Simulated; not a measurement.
# Tl4Mo2O8, PBE: a self-consistent calculation at fixed positions

Program: an electronic-structure code (development build), plane waves with its own PAW datasets. The cell matches entry 2009101 of the Crystallography Open Database, at 1.009 times its volume per atom.

## Input

Lengths are in Å, energies in eV and positions fractional. Keys for the starting density, mixing and convergence are left out.

```yaml
crystal:
  lattice:
    - [6.28525, 0.0, 0.0]
    - [-3.142625, 5.443191, 0.0]
    - [0.0, 0.0, 8.127893]
  atoms:
    - { symbol: Tl, position: [0.0, 0.0, 0.0] }
    - { symbol: Tl, position: [0.0, 0.0, 0.5] }
    - { symbol: Tl, position: [0.66667, 0.33333, 0.17374] }
    - { symbol: Tl, position: [0.33333, 0.66667, 0.82626] }
    - { symbol: Mo, position: [0.66667, 0.33333, 0.6878] }
    - { symbol: Mo, position: [0.33333, 0.66667, 0.3122] }
    - { symbol: O, position: [0.66667, 0.33333, 0.478] }
    - { symbol: O, position: [0.33333, 0.66667, 0.522] }
    - { symbol: O, position: [0.1852, 0.8148, 0.235] }
    - { symbol: O, position: [0.1852, 0.3704, 0.235] }
    - { symbol: O, position: [0.6296, 0.8148, 0.235] }
    - { symbol: O, position: [0.8148, 0.1852, 0.765] }
    - { symbol: O, position: [0.3704, 0.1852, 0.765] }
    - { symbol: O, position: [0.8148, 0.6296, 0.765] }
kpoints:
  mp_grid: { grid: [4, 4, 3], shift: [0.0, 0.0, 0.0] }
magnetization:
  spin_polarized: false
scf:
  occupations: { method: fermi_dirac }
  lower_state_search: "off"
hamiltonian:
  pseudopotentials: { kind: paw }
  xc: pbe
basis:
  ecutwfc: 420
```

## Result

- Free energy: -60229.7232 eV per cell, -4302.1231 eV per atom (its zero depends on the PAW datasets)
- Energy extrapolated to zero smearing: -60229.7232 eV per cell
- Valence electrons: 128
- k-points at the start of the run: 9
- Spin: not polarised

Electrons near each atom are the smooth valence density's integral over a sphere (radii in Å: Tl 1.40, Mo 1.40, O 0.95). The spheres may overlap, only waves up to 11 Å⁻¹ are summed, and the values aren't ionic charges.

| Atom | Electrons |
|---|---|
| Tl 1 | 11.14 |
| Tl 2 | 11.09 |
| Tl 3 | 11.11 |
| Tl 4 | 11.11 |
| Mo 5 | 15.05 |
| Mo 6 | 15.05 |
| O 7 | 5.79 |
| O 8 | 5.79 |
| O 9 | 5.75 |
| O 10 | 5.75 |
| O 11 | 5.75 |
| O 12 | 5.75 |
| O 13 | 5.75 |
| O 14 | 5.75 |

Long-wave Fourier components of the smooth valence density, as its integral over the cell times exp(-iG·r), in electrons:

| h k l | d, Å | Re | Im |
|---|---|---|---|
| 0 0 1 | 8.128 | -7.04 | 0.00 |
| 1 0 0 | 5.443 | -5.08 | 0.00 |
| 0 1 0 | 5.443 | -5.08 | 0.00 |
| 1 -1 0 | 5.443 | -5.08 | 0.00 |
| 1 0 1 | 4.523 | -7.46 | 0.00 |
| 1 0 -1 | 4.523 | 17.3 | 0.00 |
| 1 -1 1 | 4.523 | 17.3 | 0.00 |
| 1 -1 -1 | 4.523 | -7.46 | 0.00 |
| 0 1 1 | 4.523 | 17.3 | 0.00 |
| 0 1 -1 | 4.523 | -7.46 | 0.00 |
| 0 0 2 | 4.064 | -26.7 | 0.00 |
| 0 1 2 | 3.256 | 3.13 | 0.00 |
| 0 1 -2 | 3.256 | 35.8 | 0.00 |
| 1 0 2 | 3.256 | 35.8 | 0.00 |

This state isn't known to be the ground state.
